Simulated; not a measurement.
# O2LiV, a composed functional: a self-consistent calculation at fixed positions

Program: an electronic-structure code (development build), plane waves with its own PAW datasets. The cell is a known structure type with other elements put in, at an estimated volume. It was generated, and needn't be a real material.

## Input

Lengths are in Å, energies in eV and positions fractional. Keys for the starting density, mixing and convergence are left out.

```yaml
crystal:
  lattice:
    - [2.972192, 0.0, 0.0]
    - [-1.486096, 2.573994, 0.0]
    - [0.0, -1.715992, 4.928418]
  atoms:
    - { symbol: O, position: [0.2416, 0.4832, 0.7248] }
    - { symbol: O, position: [0.7584, 0.5168, 0.2752] }
    - { symbol: Li, position: [0.0, 0.0, 0.0] }
    - { symbol: V, position: [0.5, 0.0, 0.5], spin: 2.0 }
kpoints:
  mp_grid: { grid: [7, 7, 4], shift: [0, 0, 0] }
magnetization:
  spin_polarized: true
scf:
  occupations: { method: gaussian, width: 0.1507 }
hamiltonian:
  pseudopotentials: { kind: paw }
  xc:
    exchange: pbe
    correlation: pbe
    exx: { coeff: 0.278, omega: 0.229 }
basis:
  ecutwfc: 420
```

## Result

- Free energy: -4255.2107 eV per cell, -1063.8027 eV per atom (its zero depends on the PAW datasets)
- Energy extrapolated to zero smearing: -4255.2107 eV per cell
- Valence electrons: 28
- k-points at the start of the run: 60
- Spin: collinear
- Total spin moment of the cell: about 2.0 μB

Electrons near each atom are the smooth valence density's integral over a sphere (radii in Å: O 0.95, Li 1.40, V 1.40). The spheres may overlap, only waves up to 11 Å⁻¹ are summed, and the values aren't ionic charges. The spin moments are the program's own, from other spheres that don't overlap.

| Atom | Electrons | Spin moment, μB |
|---|---|---|
| O 1 | 5.78 | 0.02 |
| O 2 | 5.78 | 0.02 |
| Li 3 | 3.08 | 0.00 |
| V 4 | 12.69 | 1.57 |

Long-wave Fourier components of the smooth valence density, as its integral over the cell times exp(-iG·r), in electrons:

| h k l | d, Å | Re | Im |
|---|---|---|---|
| 0 0 1 | 4.928 | -9.98 | 0.00 |
| 1 0 0 | 2.536 | -5.07 | 0.00 |
| 1 -1 0 | 2.536 | -5.07 | 0.00 |
| 0 1 -1 | 2.536 | -5.07 | 0.00 |
| 0 0 2 | 2.464 | 1.43 | 0.00 |
| 0 1 0 | 2.431 | 0.98 | 0.00 |
| 1 0 -1 | 2.431 | 0.98 | 0.00 |
| 1 -1 1 | 2.431 | 0.98 | 0.00 |
| 0 1 -2 | 2.112 | 14.0 | 0.00 |
| 1 0 1 | 2.112 | 14.0 | 0.00 |
| 1 -1 -1 | 2.112 | 14.0 | 0.00 |
| 0 1 1 | 1.942 | -2.60 | 0.00 |
| 1 0 -2 | 1.942 | -2.60 | 0.00 |
| 1 -1 2 | 1.942 | -2.60 | 0.00 |

This state isn't known to be the ground state.
